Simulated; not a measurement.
# Cl8Li4Fe2, PBE: a self-consistent calculation at fixed positions

Program: an electronic-structure code (development build), plane waves with its own PAW datasets. The cell is a known structure type with other elements put in, at an estimated volume. It was generated, and needn't be a real material.

## Input

Lengths are in Å, energies in eV and positions fractional. Keys for the starting density, mixing and convergence are left out.

```yaml
crystal:
  lattice:
    - [0.0, 5.205861, 5.205861]
    - [5.205861, 0.0, 5.205861]
    - [5.205861, 5.205861, 0.0]
  atoms:
    - { symbol: Cl, position: [0.25286, 0.25286, 0.25286] }
    - { symbol: Cl, position: [0.25858, 0.74714, 0.74714] }
    - { symbol: Cl, position: [0.25286, 0.25286, 0.74142] }
    - { symbol: Cl, position: [0.74714, 0.25858, 0.74714] }
    - { symbol: Cl, position: [0.74142, 0.25286, 0.25286] }
    - { symbol: Cl, position: [0.74714, 0.74714, 0.74714] }
    - { symbol: Cl, position: [0.25286, 0.74142, 0.25286] }
    - { symbol: Cl, position: [0.74714, 0.74714, 0.25858] }
    - { symbol: Li, position: [0.5, 0.5, 0.5] }
    - { symbol: Li, position: [0.0, 0.5, 0.5] }
    - { symbol: Li, position: [0.5, 0.5, 0.0] }
    - { symbol: Li, position: [0.5, 0.0, 0.5] }
    - { symbol: Fe, position: [0.125, 0.125, 0.125] }
    - { symbol: Fe, position: [0.875, 0.875, 0.875] }
kpoints:
  mp_grid: { grid: [3, 3, 3], shift: [0.0, 0.0, 0.0] }
magnetization:
  spin_polarized: false
scf:
  occupations: { method: fermi_dirac, width: 0.1283 }
  lower_state_search: "off"
hamiltonian:
  pseudopotentials: { kind: paw }
  xc: pbe
basis:
  ecutwfc: 420
```

## Result

- Free energy: -18430.2240 eV per cell, -1316.4446 eV per atom (its zero depends on the PAW datasets)
- Energy extrapolated to zero smearing: -18429.6429 eV per cell
- Valence electrons: 100
- k-points at the start of the run: 4
- Spin: not polarised

Electrons near each atom are the smooth valence density's integral over a sphere (radii in Å: Cl 1.28, Li 1.40, Fe 1.40). The spheres may overlap, only waves up to 11 Å⁻¹ are summed, and the values aren't ionic charges.

| Atom | Electrons |
|---|---|
| Cl 1 | 6.25 |
| Cl 2 | 6.25 |
| Cl 3 | 6.25 |
| Cl 4 | 6.25 |
| Cl 5 | 6.25 |
| Cl 6 | 6.25 |
| Cl 7 | 6.25 |
| Cl 8 | 6.25 |
| Li 9 | 2.64 |
| Li 10 | 2.64 |
| Li 11 | 2.64 |
| Li 12 | 2.64 |
| Fe 13 | 15.43 |
| Fe 14 | 15.43 |

Long-wave Fourier components of the smooth valence density, as its integral over the cell times exp(-iG·r), in electrons:

| h k l | d, Å | Re | Im |
|---|---|---|---|
| 0 0 1 | 6.011 | 14.2 | 0.00 |
| 0 1 0 | 6.011 | 14.2 | 0.00 |
| 1 0 0 | 6.011 | 14.2 | 0.00 |
| 1 1 1 | 6.011 | -14.2 | 0.00 |
| 0 1 -1 | 3.681 | 24.9 | 0.00 |
| 1 0 -1 | 3.681 | 24.9 | 0.00 |
| 1 1 2 | 3.681 | -24.9 | 0.00 |
| 1 2 1 | 3.681 | -24.9 | 0.00 |
| 1 -1 0 | 3.681 | 24.9 | 0.00 |
| 2 1 1 | 3.681 | -24.9 | 0.00 |
| 0 1 2 | 3.139 | -20.0 | 0.00 |
| 0 2 1 | 3.139 | -20.0 | 0.00 |
| 1 0 2 | 3.139 | -20.0 | 0.00 |
| 1 1 -1 | 3.139 | 20.0 | 0.00 |

This state isn't known to be the ground state.
